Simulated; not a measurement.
# Sn4Co2, r2SCAN: a self-consistent calculation at fixed positions

Program: an electronic-structure code (development build), plane waves with its own PAW datasets. The cell is strained, with displaced atoms. It was generated, and needn't be a real material.

## Input

Lengths are in Å, energies in eV and positions fractional. Keys for the starting density, mixing and convergence are left out.

```yaml
crystal:
  lattice:
    - [-3.166491, 3.157256, 2.643569]
    - [3.171068, -3.204132, 2.703585]
    - [3.104138, 3.14178, -2.698245]
  atoms:
    - { symbol: Sn, position: [0.676674, 0.213706, 0.766572] }
    - { symbol: Sn, position: [0.160017, 0.372614, 0.539751] }
    - { symbol: Sn, position: [0.396023, 0.900088, 0.191123] }
    - { symbol: Sn, position: [0.912588, 0.723355, 0.53691] }
    - { symbol: Co, position: [0.253527, 0.190805, 0.943746] }
    - { symbol: Co, position: [0.762962, 0.732328, 0.006581] }
kpoints:
  mp_grid: { grid: [5, 5, 4], shift: [0.0, 0.5, 0.5] }
magnetization:
  spin_polarized: false
scf:
  occupations: { method: cold, width: 0.0721 }
  lower_state_search: "off"
hamiltonian:
  pseudopotentials: { kind: paw }
  xc: r2scan
basis:
  ecutwfc: 500
```

## Result

- Free energy: -34414.1618 eV per cell, -5735.6936 eV per atom (its zero depends on the PAW datasets)
- Energy extrapolated to zero smearing: -34414.1617 eV per cell
- Valence electrons: 90
- k-points at the start of the run: 50
- Spin: not polarised

Electrons near each atom are the smooth valence density's integral over a sphere (radii in Å: Sn 1.40, Co 1.39). The spheres may overlap, only waves up to 11 Å⁻¹ are summed, and the values aren't ionic charges.

| Atom | Electrons |
|---|---|
| Sn 1 | 12.56 |
| Sn 2 | 12.45 |
| Sn 3 | 12.50 |
| Sn 4 | 12.66 |
| Co 5 | 17.17 |
| Co 6 | 16.85 |

Long-wave Fourier components of the smooth valence density, as its integral over the cell times exp(-iG·r), in electrons:

| h k l | d, Å | Re | Im |
|---|---|---|---|
| 1 -1 0 | 4.489 | 13.6 | -10.8 |
| 0 0 1 | 4.401 | 12.9 | 10.2 |
| 0 1 -1 | 4.111 | -5.12 | 5.77 |
| 0 1 0 | 4.072 | 5.42 | -0.30 |
| 1 0 -1 | 4.066 | -7.91 | -3.49 |
| 1 0 0 | 4.041 | 2.38 | -0.39 |
| 1 -1 1 | 3.149 | 18.3 | -3.24 |
| 1 -1 -1 | 3.137 | 11.9 | -12.4 |
| 1 1 -1 | 2.673 | 0.56 | -14.5 |
| 1 -2 1 | 2.523 | 22.7 | 7.61 |
| 1 -2 0 | 2.511 | -13.7 | -10.6 |
| 2 -1 -1 | 2.492 | -24.1 | 3.51 |
| 0 1 -2 | 2.490 | -21.4 | 6.28 |
| 2 -1 0 | 2.489 | 20.0 | -2.31 |

This state isn't known to be the ground state.
